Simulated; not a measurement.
# Pt2Mn2Sb2, PBE: a self-consistent calculation at fixed positions

Program: an electronic-structure code (development build), plane waves with its own PAW datasets. The cell is disordered. It was generated, and needn't be a real material.

## Input

Lengths are in Å, energies in eV and positions fractional. Keys for the starting density, mixing and convergence are left out.

```yaml
crystal:
  lattice:
    - [5.120847, 0.592542, -0.077133]
    - [-0.508264, 5.187627, 0.497318]
    - [0.831815, 0.270729, 4.884086]
  atoms:
    - { symbol: Pt, position: [0.218388, 0.171508, 0.397619] }
    - { symbol: Pt, position: [0.566629, 0.861953, 0.672818] }
    - { symbol: Mn, position: [0.236162, 0.426611, 0.859021] }
    - { symbol: Mn, position: [0.767533, 0.096217, 0.079639] }
    - { symbol: Sb, position: [0.036933, 0.67743, 0.394893] }
    - { symbol: Sb, position: [0.570987, 0.583923, 0.204842] }
kpoints:
  mp_grid: { grid: [4, 4, 4], shift: [0.0, 0.0, 0.5] }
magnetization:
  spin_polarized: false
scf:
  occupations: { method: fermi_dirac }
  lower_state_search: "off"
hamiltonian:
  pseudopotentials: { kind: paw }
  xc: pbe
basis:
  ecutwfc: 420
```

## Result

- Free energy: -45807.2595 eV per cell, -7634.5433 eV per atom (its zero depends on the PAW datasets)
- Energy extrapolated to zero smearing: -45807.0077 eV per cell
- Valence electrons: 96
- k-points at the start of the run: 32
- Spin: not polarised

Electrons near each atom are the smooth valence density's integral over a sphere (radii in Å: Pt 1.40, Mn 1.40, Sb 1.40). The spheres may overlap, only waves up to 11 Å⁻¹ are summed, and the values aren't ionic charges.

| Atom | Electrons |
|---|---|
| Pt 1 | 16.85 |
| Pt 2 | 16.80 |
| Mn 3 | 14.06 |
| Mn 4 | 13.99 |
| Sb 5 | 13.15 |
| Sb 6 | 13.17 |

Long-wave Fourier components of the smooth valence density, as its integral over the cell times exp(-iG·r), in electrons:

| h k l | d, Å | Re | Im |
|---|---|---|---|
| 0 1 0 | 5.191 | 0.07 | 2.01 |
| 1 0 0 | 5.091 | -7.29 | -6.17 |
| 0 0 1 | 4.858 | -5.28 | -10.6 |
| 1 0 1 | 3.828 | -0.29 | 4.64 |
| 0 1 1 | 3.803 | -9.95 | -8.05 |
| 1 -1 0 | 3.643 | 11.0 | 22.2 |
| 1 1 0 | 3.626 | -16.1 | 6.38 |
| 0 1 -1 | 3.336 | -1.71 | -11.8 |
| 1 0 -1 | 3.267 | -9.98 | 20.5 |
| 1 1 1 | 3.238 | 12.7 | -3.59 |
| 1 -1 1 | 2.945 | -19.2 | 8.62 |
| 1 -1 -1 | 2.886 | 15.2 | 25.1 |
| 1 1 -1 | 2.658 | 19.2 | 23.5 |
| 0 2 0 | 2.595 | 1.34 | -12.7 |

This state isn't known to be the ground state.
